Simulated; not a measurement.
# InAgCs2Br6, PBE with spin-orbit coupling: a self-consistent calculation at fixed positions

Program: an electronic-structure code (development build), plane waves with its own PAW datasets. The cell is a known structure type with other elements put in, at an estimated volume. It was generated, and needn't be a real material.

## Input

Lengths are in Å, energies in eV and positions fractional. Keys for the starting density, mixing and convergence are left out.

```yaml
crystal:
  lattice:
    - [0.0, 5.582403, 5.582403]
    - [5.582403, 0.0, 5.582403]
    - [5.582403, 5.582403, 0.0]
  atoms:
    - { symbol: In, position: [0.0, 0.0, 0.0] }
    - { symbol: Ag, position: [0.5, 0.5, 0.5] }
    - { symbol: Cs, position: [0.25, 0.25, 0.25] }
    - { symbol: Cs, position: [0.75, 0.75, 0.75] }
    - { symbol: Br, position: [0.25055, 0.74945, 0.25055] }
    - { symbol: Br, position: [0.25055, 0.74945, 0.74945] }
    - { symbol: Br, position: [0.74945, 0.25055, 0.74945] }
    - { symbol: Br, position: [0.74945, 0.25055, 0.25055] }
    - { symbol: Br, position: [0.25055, 0.25055, 0.74945] }
    - { symbol: Br, position: [0.74945, 0.74945, 0.25055] }
kpoints:
  mp_grid: { grid: [3, 3, 3], shift: [0.0, 0.0, 0.0] }
magnetization:
  noncollinear: true
  spin_orbit: true
scf:
  occupations: { method: fermi_dirac }
hamiltonian:
  pseudopotentials: { kind: paw_fr }
  xc: pbe
basis:
  ecutwfc: 420
```

## Result

- Free energy: -41255.5025 eV per cell, -4125.5503 eV per atom (its zero depends on the PAW datasets)
- Energy extrapolated to zero smearing: -41255.4894 eV per cell
- Valence electrons: 92
- k-points at the start of the run: 4
- Spin: spinor wavefunctions, with every site's spin moment under 0.01 μB

Electrons near each atom are the smooth valence density's integral over a sphere (radii in Å: In 1.40, Ag 1.40, Cs 1.40, Br 1.40). The spheres may overlap, only waves up to 11 Å⁻¹ are summed, and the values aren't ionic charges.

| Atom | Electrons |
|---|---|
| In 1 | 11.21 |
| Ag 2 | 17.89 |
| Cs 3 | 6.67 |
| Cs 4 | 6.67 |
| Br 5 | 6.06 |
| Br 6 | 6.06 |
| Br 7 | 6.06 |
| Br 8 | 6.06 |
| Br 9 | 6.06 |
| Br 10 | 6.06 |

Long-wave Fourier components of the smooth valence density, as its integral over the cell times exp(-iG·r), in electrons:

| h k l | d, Å | Re | Im |
|---|---|---|---|
| 0 0 1 | 6.446 | -6.13 | 0.00 |
| 0 1 0 | 6.446 | -6.13 | 0.00 |
| 1 0 0 | 6.446 | -6.13 | 0.00 |
| 1 1 1 | 6.446 | -6.13 | 0.00 |
| 0 1 1 | 5.582 | 25.6 | 0.00 |
| 1 0 1 | 5.582 | 25.6 | 0.00 |
| 1 1 0 | 5.582 | 25.6 | 0.00 |
| 1 2 1 | 3.947 | 24.4 | 0.00 |
| 2 1 1 | 3.947 | 24.4 | 0.00 |
| 0 1 -1 | 3.947 | 24.4 | 0.00 |
| 1 0 -1 | 3.947 | 24.4 | 0.00 |
| 1 1 2 | 3.947 | 24.4 | 0.00 |
| 1 -1 0 | 3.947 | 24.4 | 0.00 |
| 0 1 2 | 3.366 | -5.41 | 0.00 |

This state isn't known to be the ground state.
